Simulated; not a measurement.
# Sc4Ca2, r2SCAN: a self-consistent calculation at fixed positions

Program: an electronic-structure code (development build), plane waves with its own PAW datasets. The cell is a known structure type with other elements put in, at an estimated volume. It was generated, and needn't be a real material.

## Input

Lengths are in Å, energies in eV and positions fractional. Keys for the starting density, mixing and convergence are left out.

```yaml
crystal:
  lattice:
    - [-3.620314, 3.620314, 3.139047]
    - [3.620314, -3.620314, 3.139047]
    - [3.620314, 3.620314, -3.139047]
  atoms:
    - { symbol: Sc, position: [0.6704, 0.1704, 0.8408] }
    - { symbol: Sc, position: [0.1704, 0.3296, 0.5] }
    - { symbol: Sc, position: [0.3296, 0.8296, 0.1592] }
    - { symbol: Sc, position: [0.8296, 0.6704, 0.5] }
    - { symbol: Ca, position: [0.25, 0.25, 0.0] }
    - { symbol: Ca, position: [0.75, 0.75, 0.0] }
kpoints:
  mp_grid: { grid: [4, 4, 4], shift: [0.5, 0.5, 0.5] }
magnetization:
  spin_polarized: false
scf:
  occupations: { method: cold, width: 0.0565 }
  lower_state_search: "off"
hamiltonian:
  pseudopotentials: { kind: paw }
  xc: r2scan
basis:
  ecutwfc: 500
```

## Result

- Free energy: -12201.2895 eV per cell, -2033.5483 eV per atom (its zero depends on the PAW datasets)
- Energy extrapolated to zero smearing: -12201.2881 eV per cell
- Valence electrons: 64
- k-points at the start of the run: 11
- Spin: not polarised

Electrons near each atom are the smooth valence density's integral over a sphere (radii in Å: Sc 1.40, Ca 1.40). The spheres may overlap, only waves up to 11 Å⁻¹ are summed, and the values aren't ionic charges.

| Atom | Electrons |
|---|---|
| Sc 1 | 9.33 |
| Sc 2 | 9.33 |
| Sc 3 | 9.33 |
| Sc 4 | 9.33 |
| Ca 5 | 8.73 |
| Ca 6 | 8.73 |

Long-wave Fourier components of the smooth valence density, as its integral over the cell times exp(-iG·r), in electrons:

| h k l | d, Å | Re | Im |
|---|---|---|---|
| 1 -1 0 | 5.120 | 7.64 | 0.00 |
| 0 0 1 | 5.120 | 7.64 | 0.00 |
| 1 -1 -1 | 3.620 | -2.73 | 0.00 |
| 1 -1 1 | 3.620 | -2.73 | 0.00 |
| 1 1 -1 | 3.139 | 14.2 | 0.00 |
| 0 1 1 | 2.878 | 17.6 | 0.00 |
| 0 1 -2 | 2.878 | -17.6 | 0.00 |
| 1 0 1 | 2.878 | -17.6 | 0.00 |
| 1 0 -2 | 2.878 | 17.6 | 0.00 |
| 1 -2 0 | 2.878 | -17.6 | 0.00 |
| 1 -2 1 | 2.878 | 17.6 | 0.00 |
| 2 -1 0 | 2.878 | 17.6 | 0.00 |
| 2 -1 -1 | 2.878 | -17.6 | 0.00 |
| 0 2 -1 | 2.676 | -15.0 | 0.00 |

This state isn't known to be the ground state.
